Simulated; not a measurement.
# RbAu3As3, r2SCAN: a self-consistent calculation at fixed positions

Program: an electronic-structure code (development build), plane waves with its own PAW datasets. The cell is a crystal's, with a point defect. It was generated, and needn't be a real material.

## Input

Lengths are in Å, energies in eV and positions fractional. Keys for the starting density, mixing and convergence are left out.

```yaml
crystal:
  lattice:
    - [4.192418, -0.000921, -0.01485]
    - [-2.097006, 3.756144, -0.045229]
    - [-2.137341, 1.085039, 12.245695]
  atoms:
    - { symbol: Rb, position: [0.537418, 0.517011, 0.497962] }
    - { symbol: Au, position: [0.050589, 0.884094, 0.261267] }
    - { symbol: Au, position: [0.957252, 0.12576, 0.734108] }
    - { symbol: Au, position: [0.696217, 0.259806, 0.089636] }
    - { symbol: As, position: [0.223537, 0.812814, 0.677939] }
    - { symbol: As, position: [0.773897, 0.288646, 0.292694] }
    - { symbol: As, position: [0.015798, 0.020748, 0.985736] }
kpoints:
  mp_grid: { grid: [5, 5, 2], shift: [0.0, 0.5, 0.0] }
magnetization:
  spin_polarized: false
scf:
  occupations: { method: methfessel_paxton, width: 0.1127 }
  lower_state_search: "off"
hamiltonian:
  pseudopotentials: { kind: paw }
  xc: r2scan
basis:
  ecutwfc: 500
```

## Result

- Free energy: -57360.8448 eV per cell, -8194.4064 eV per atom (its zero depends on the PAW datasets)
- Energy extrapolated to zero smearing: -57360.8450 eV per cell
- Valence electrons: 111
- k-points at the start of the run: 26
- Spin: not polarised

Electrons near each atom are the smooth valence density's integral over a sphere (radii in Å: Rb 1.40, Au 1.40, As 1.40). The spheres may overlap, only waves up to 11 Å⁻¹ are summed, and the values aren't ionic charges.

| Atom | Electrons |
|---|---|
| Rb 1 | 7.50 |
| Au 2 | 18.00 |
| Au 3 | 17.84 |
| Au 4 | 17.79 |
| As 5 | 14.09 |
| As 6 | 14.37 |
| As 7 | 13.65 |

Long-wave Fourier components of the smooth valence density, as its integral over the cell times exp(-iG·r), in electrons:

| h k l | d, Å | Re | Im |
|---|---|---|---|
| 0 0 1 | 12.252 | 8.26 | -9.59 |
| 0 0 2 | 6.126 | -25.4 | -17.2 |
| 0 0 3 | 4.084 | 31.5 | -5.38 |
| 0 1 0 | 3.746 | 26.6 | -15.7 |
| 0 1 1 | 3.659 | 4.22 | -7.37 |
| 1 -1 -1 | 3.641 | 23.2 | -10.5 |
| 1 0 0 | 3.635 | 30.9 | 12.2 |
| 1 0 -1 | 3.603 | -11.0 | 6.65 |
| 1 -1 0 | 3.596 | -3.54 | -12.4 |
| 0 1 -1 | 3.510 | 20.4 | -21.6 |
| 1 -1 -2 | 3.393 | 17.2 | -12.1 |
| 1 0 1 | 3.377 | 27.3 | 13.3 |
| 0 1 2 | 3.307 | -14.2 | -5.57 |
| 1 0 -2 | 3.302 | -20.8 | -1.02 |

This state isn't known to be the ground state.
